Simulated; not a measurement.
# NiHg, PBE: a self-consistent calculation at fixed positions

Program: an electronic-structure code (development build), plane waves with its own PAW datasets. The cell is a known structure type with other elements put in, then strained and with its atoms displaced. It was generated, and needn't be a real material.

## Input

Lengths are in Å, energies in eV and positions fractional. Keys for the starting density, mixing and convergence are left out.

```yaml
crystal:
  lattice:
    - [3.137386, -0.005007, -0.005728]
    - [-0.005007, 3.136847, -0.002533]
    - [-0.005728, -0.002533, 3.132805]
  atoms:
    - { symbol: Ni, position: [0.999241, 0.992503, 0.015163] }
    - { symbol: Hg, position: [0.498264, 0.508946, 0.48526] }
kpoints:
  mp_grid: { grid: [6, 6, 6], shift: [0.5, 0.5, 0.0] }
magnetization:
  spin_polarized: false
scf:
  occupations: { method: fermi_dirac }
  lower_state_search: "off"
hamiltonian:
  pseudopotentials: { kind: paw }
  xc: pbe
basis:
  ecutwfc: 420
```

## Result

- Free energy: -19652.7378 eV per cell, -9826.3689 eV per atom (its zero depends on the PAW datasets)
- Energy extrapolated to zero smearing: -19652.7121 eV per cell
- Valence electrons: 38
- k-points at the start of the run: 108
- Spin: not polarised

Electrons near each atom are the smooth valence density's integral over a sphere (radii in Å: Ni 1.38, Hg 1.40). The spheres may overlap, only waves up to 11 Å⁻¹ are summed, and the values aren't ionic charges.

| Atom | Electrons |
|---|---|
| Ni 1 | 17.62 |
| Hg 2 | 18.75 |

Long-wave Fourier components of the smooth valence density, as its integral over the cell times exp(-iG·r), in electrons:

| h k l | d, Å | Re | Im |
|---|---|---|---|
| 1 0 0 | 3.137 | 0.98 | -0.08 |
| 0 1 0 | 3.137 | 0.99 | 1.39 |
| 0 0 1 | 3.133 | 0.97 | -2.53 |
| 1 -1 0 | 2.222 | 20.4 | 0.12 |
| 1 0 -1 | 2.221 | 20.3 | 0.40 |
| 0 1 -1 | 2.218 | 20.2 | 0.28 |
| 0 1 1 | 2.215 | 20.3 | -0.22 |
| 1 1 0 | 2.215 | 20.3 | 0.18 |
| 1 0 1 | 2.213 | 20.2 | -0.10 |
| 1 -1 -1 | 1.813 | 3.10 | 0.68 |
| 1 1 -1 | 1.812 | 3.07 | 2.31 |
| 1 -1 1 | 1.811 | 3.11 | -2.36 |
| 1 1 1 | 1.805 | 3.13 | -0.72 |
| 2 0 0 | 1.569 | 13.1 | 0.18 |

This state isn't known to be the ground state.
